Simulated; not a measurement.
# RbCrF3, r2SCAN: a self-consistent calculation at fixed positions

Program: an electronic-structure code (development build), plane waves with its own PAW datasets. The cell is a known structure type with other elements put in, at an estimated volume. It was generated, and needn't be a real material.

## Input

Lengths are in Å, energies in eV and positions fractional. Keys for the starting density, mixing and convergence are left out.

```yaml
crystal:
  lattice:
    - [4.07908301, 0.0, 0.0]
    - [0.0, 4.07908301, 0.0]
    - [0.0, 0.0, 4.07908301]
  atoms:
    - { symbol: Rb, position: [0.5, 0.5, 0.5] }
    - { symbol: Cr, position: [0.0, 0.0, 0.0] }
    - { symbol: F, position: [0.5, 0.0, 0.0] }
    - { symbol: F, position: [0.0, 0.5, 0.0] }
    - { symbol: F, position: [0.0, 0.0, 0.5] }
kpoints:
  mp_grid: { grid: [5, 5, 5], shift: [0.0, 0.0, 0.0] }
magnetization:
  spin_polarized: false
scf:
  occupations: { method: fermi_dirac }
  lower_state_search: "off"
hamiltonian:
  pseudopotentials: { kind: paw }
  xc: r2scan
basis:
  ecutwfc: 500
```

## Result

- Free energy: -9093.0031 eV per cell, -1818.6006 eV per atom (its zero depends on the PAW datasets)
- Energy extrapolated to zero smearing: -9092.8900 eV per cell
- Valence electrons: 44
- k-points at the start of the run: 10
- Spin: not polarised

Electrons near each atom are the smooth valence density's integral over a sphere (radii in Å: Rb 1.40, Cr 1.40, F 0.96). The spheres may overlap, only waves up to 11 Å⁻¹ are summed, and the values aren't ionic charges.

| Atom | Electrons |
|---|---|
| Rb 1 | 7.50 |
| Cr 2 | 13.55 |
| F 3 | 6.76 |
| F 4 | 6.76 |
| F 5 | 6.76 |

Long-wave Fourier components of the smooth valence density, as the integral over the cell of the density times exp(-iG·r), in electrons:

| h k l | d, Å | Re | Im |
|---|---|---|---|
| 0 0 1 | 4.079 | 11.4 | 0.00 |
| 0 1 0 | 4.079 | 11.4 | 0.00 |
| 1 0 0 | 4.079 | 11.4 | 0.00 |
| 0 1 1 | 2.884 | 7.69 | 0.00 |
| 0 1 -1 | 2.884 | 7.69 | 0.00 |
| 1 0 1 | 2.884 | 7.69 | 0.00 |
| 1 0 -1 | 2.884 | 7.69 | 0.00 |
| 1 1 0 | 2.884 | 7.69 | 0.00 |
| 1 -1 0 | 2.884 | 7.69 | 0.00 |
| 1 1 1 | 2.355 | -8.98 | 0.00 |
| 1 1 -1 | 2.355 | -8.98 | 0.00 |
| 1 -1 1 | 2.355 | -8.98 | 0.00 |
| 1 -1 -1 | 2.355 | -8.98 | 0.00 |
| 0 0 2 | 2.039 | 21.0 | 0.00 |

This state isn't known to be the ground state. Spin polarisation was switched off, and a magnetic state may lie much lower.
